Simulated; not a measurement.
# PdS2Cr, a composed functional: a self-consistent calculation at fixed positions

Program: an electronic-structure code (development build), plane waves with its own PAW datasets. The cell is a known structure type with other elements put in, then strained and with its atoms displaced. It was generated, and needn't be a real material.

## Input

Lengths are in Å, energies in eV and positions fractional. Keys for the starting density, mixing and convergence are left out.

```yaml
crystal:
  lattice:
    - [1.706931, 3.056753, 0.056281]
    - [-1.748821, 3.080939, 0.013704]
    - [0.097481, -1.966639, 6.465382]
  atoms:
    - { symbol: Pd, position: [0.092794, 0.99162, 0.993255], spin: 1.0 }
    - { symbol: S, position: [0.203524, 0.055762, 0.416759] }
    - { symbol: S, position: [0.271876, 0.255985, 0.746542] }
    - { symbol: Cr, position: [0.843639, 0.877144, 0.550427], spin: 3.0 }
kpoints:
  mp_grid: { grid: [4, 4, 2], shift: [0, 0, 0] }
magnetization:
  spin_polarized: true
scf:
  occupations: { method: fermi_dirac }
hamiltonian:
  pseudopotentials: { kind: paw }
  xc: { preset: r2scan0, exx: 0.237 }
basis:
  ecutwfc: 500
```

## Result

The hybrid ran on the mesh above. Its free energy and density were then corrected to a 6×6×3 mesh, by adding the change that an r2SCAN run showed between the two meshes.

- Free energy: -12176.2192 eV per cell, -3044.0548 eV per atom (its zero depends on the PAW datasets)
- Valence electrons: 44
- k-points at the start of the run: 20
- Spin: collinear
- Total spin moment of the cell: about 3.5 μB

Electrons near each atom are the smooth valence density's integral over a sphere (radii in Å: Pd 1.40, S 1.32, Cr 1.40). The spheres may overlap, only waves up to 11 Å⁻¹ are summed, and the values aren't ionic charges. The spin moments are the program's own, from other spheres that don't overlap.

| Atom | Electrons | Spin moment, μB |
|---|---|---|
| Pd 1 | 17.20 | 0.11 |
| S 2 | 5.94 | -0.05 |
| S 3 | 5.72 | -0.05 |
| Cr 4 | 14.19 | 2.75 |

Long-wave Fourier components of the smooth valence density, as its integral over the cell times exp(-iG·r), in electrons:

| h k l | d, Å | Re | Im |
|---|---|---|---|
| 0 0 1 | 6.486 | -0.14 | 7.09 |
| 0 0 2 | 3.243 | 18.9 | -2.34 |
| 1 1 -1 | 3.019 | 16.4 | -9.97 |
| 0 1 0 | 2.988 | 20.8 | 3.73 |
| 1 0 0 | 2.972 | 15.3 | -3.54 |
| 1 1 0 | 2.946 | 5.64 | 1.22 |
| 0 1 -1 | 2.901 | 3.12 | -6.02 |
| 1 0 -1 | 2.833 | 4.90 | -12.7 |
| 1 0 1 | 2.588 | 2.66 | -9.39 |
| 1 1 -2 | 2.567 | 2.30 | -1.51 |
| 0 1 1 | 2.559 | 2.51 | -2.98 |
| 1 1 1 | 2.438 | 6.55 | -12.7 |
| 0 1 -2 | 2.402 | 11.4 | 7.53 |
| 1 0 -2 | 2.334 | 6.15 | 2.35 |

This state isn't known to be the ground state. A hybrid can settle in a wrong state on a partly filled d or f shell, so these values are doubtful.
